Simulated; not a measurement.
# Ge2O2Cl, PBE: a self-consistent calculation at fixed positions

Program: an electronic-structure code (development build), plane waves with its own PAW datasets. The cell is a known structure type with other elements put in, then strained and with its atoms displaced. It was generated, and needn't be a real material.

## Input

Lengths are in Å, energies in eV and positions fractional. Keys for the starting density, mixing and convergence are left out.

```yaml
crystal:
  lattice:
    - [-0.009949, 3.611556, 0.021816]
    - [3.589752, -0.009949, -0.03541]
    - [1.848767, 1.764536, -5.982312]
  atoms:
    - { symbol: Ge, position: [0.170206, 0.115119, 0.672314] }
    - { symbol: Ge, position: [0.852918, 0.851385, 0.292267] }
    - { symbol: O, position: [0.711617, 0.227716, 0.51711] }
    - { symbol: O, position: [0.303384, 0.747524, 0.470961] }
    - { symbol: Cl, position: [0.471102, 0.46732, 0.010319] }
kpoints:
  mp_grid: { grid: [5, 5, 3], shift: [0.0, 0.0, 0.0] }
magnetization:
  spin_polarized: false
scf:
  occupations: { method: fermi_dirac }
  lower_state_search: "off"
hamiltonian:
  pseudopotentials: { kind: paw }
  xc: pbe
basis:
  ecutwfc: 420
```

## Result

- Free energy: -10803.5301 eV per cell, -2160.7060 eV per atom (its zero depends on the PAW datasets)
- Energy extrapolated to zero smearing: -10803.4993 eV per cell
- Valence electrons: 47
- k-points at the start of the run: 38
- Spin: not polarised

Electrons near each atom are the smooth valence density's integral over a sphere (radii in Å: Ge 1.40, O 0.95, Cl 1.28). The spheres may overlap, only waves up to 11 Å⁻¹ are summed, and the values aren't ionic charges.

| Atom | Electrons |
|---|---|
| Ge 1 | 12.88 |
| Ge 2 | 12.68 |
| O 3 | 5.66 |
| O 4 | 5.65 |
| Cl 5 | 6.14 |

Long-wave Fourier components of the smooth valence density, as its integral over the cell times exp(-iG·r), in electrons:

| h k l | d, Å | Re | Im |
|---|---|---|---|
| 0 0 1 | 5.974 | -14.1 | -1.79 |
| 1 0 0 | 3.469 | 4.32 | -1.43 |
| 0 1 1 | 3.456 | 5.46 | 1.44 |
| 1 0 1 | 3.445 | 9.14 | -0.04 |
| 0 1 0 | 3.419 | 10.3 | 0.66 |
| 0 0 2 | 2.987 | -1.64 | -2.89 |
| 0 1 2 | 2.693 | -21.7 | -6.23 |
| 1 0 -1 | 2.692 | -16.6 | 2.16 |
| 1 0 2 | 2.659 | -19.9 | -2.70 |
| 0 1 -1 | 2.641 | -21.0 | -0.75 |
| 1 -1 0 | 2.553 | 11.9 | -2.14 |
| 1 1 1 | 2.539 | 11.8 | 2.79 |
| 1 -1 -1 | 2.367 | 0.91 | 1.39 |
| 1 1 2 | 2.341 | 1.78 | -0.64 |

This state isn't known to be the ground state.
